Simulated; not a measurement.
# ReCl2, r2SCAN: a self-consistent calculation at fixed positions

Program: an electronic-structure code (development build), plane waves with its own PAW datasets. The system is an isolated atom, molecule or cluster in a periodic box.

## Input

Lengths are in Å, energies in eV and positions fractional. Keys for the starting density, mixing and convergence are left out.

```yaml
crystal:
  lattice:
    - [13.482709, 0.0, 0.0]
    - [0.0, 14.009069, 0.0]
    - [0.0, 0.0, 12.916291]
  atoms:
    - { symbol: Re, position: [0.571736905, 0.43079581, 0.461858278] }
    - { symbol: Cl, position: [0.412055558, 0.396573486, 0.56987458] }
    - { symbol: Cl, position: [0.587944442, 0.603426514, 0.43012542] }
kpoints:
  mp_grid: { grid: [1, 1, 1], shift: [0.0, 0.0, 0.0] }
magnetization:
  spin_polarized: false
scf:
  occupations: { method: fermi_dirac }
  lower_state_search: "off"
hamiltonian:
  pseudopotentials: { kind: paw }
  xc: r2scan
basis:
  ecutwfc: 500
```

## Result

- Free energy: -13041.6999 eV per cell, -4347.2333 eV per atom (its zero depends on the PAW datasets)
- Energy extrapolated to zero smearing: -13041.5616 eV per cell
- Valence electrons: 29
- k-points at the start of the run: 1
- Spin: not polarised

Electrons near each atom are the smooth valence density's integral over a sphere (radii in Å: Re 1.40, Cl 1.28). The spheres may overlap, only waves up to 11 Å⁻¹ are summed, and the values aren't ionic charges.

| Atom | Electrons |
|---|---|
| Re 1 | 12.94 |
| Cl 2 | 6.06 |
| Cl 3 | 6.10 |

Long-wave Fourier components of the smooth valence density, as its integral over the cell times exp(-iG·r), in electrons:

| h k l | d, Å | Re | Im |
|---|---|---|---|
| 0 1 0 | 14.009 | -24.0 | -5.98 |
| 1 0 0 | 13.483 | -24.5 | 6.12 |
| 0 0 1 | 12.916 | -26.2 | -3.31 |
| 1 1 0 | 9.714 | 18.6 | -0.19 |
| 1 -1 0 | 9.714 | 22.0 | -10.6 |
| 0 1 1 | 9.496 | 23.7 | 8.52 |
| 0 1 -1 | 9.496 | 19.6 | 2.66 |
| 1 0 1 | 9.327 | 26.5 | -2.83 |
| 1 0 -1 | 9.327 | 17.8 | -8.61 |
| 1 1 1 | 7.764 | -22.1 | -2.93 |
| 1 1 -1 | 7.764 | -12.0 | 3.31 |
| 1 -1 1 | 7.764 | -21.6 | 7.93 |
| 1 -1 -1 | 7.764 | -17.9 | 11.9 |
| 0 2 0 | 7.005 | 11.8 | 9.88 |

This state isn't known to be the ground state.
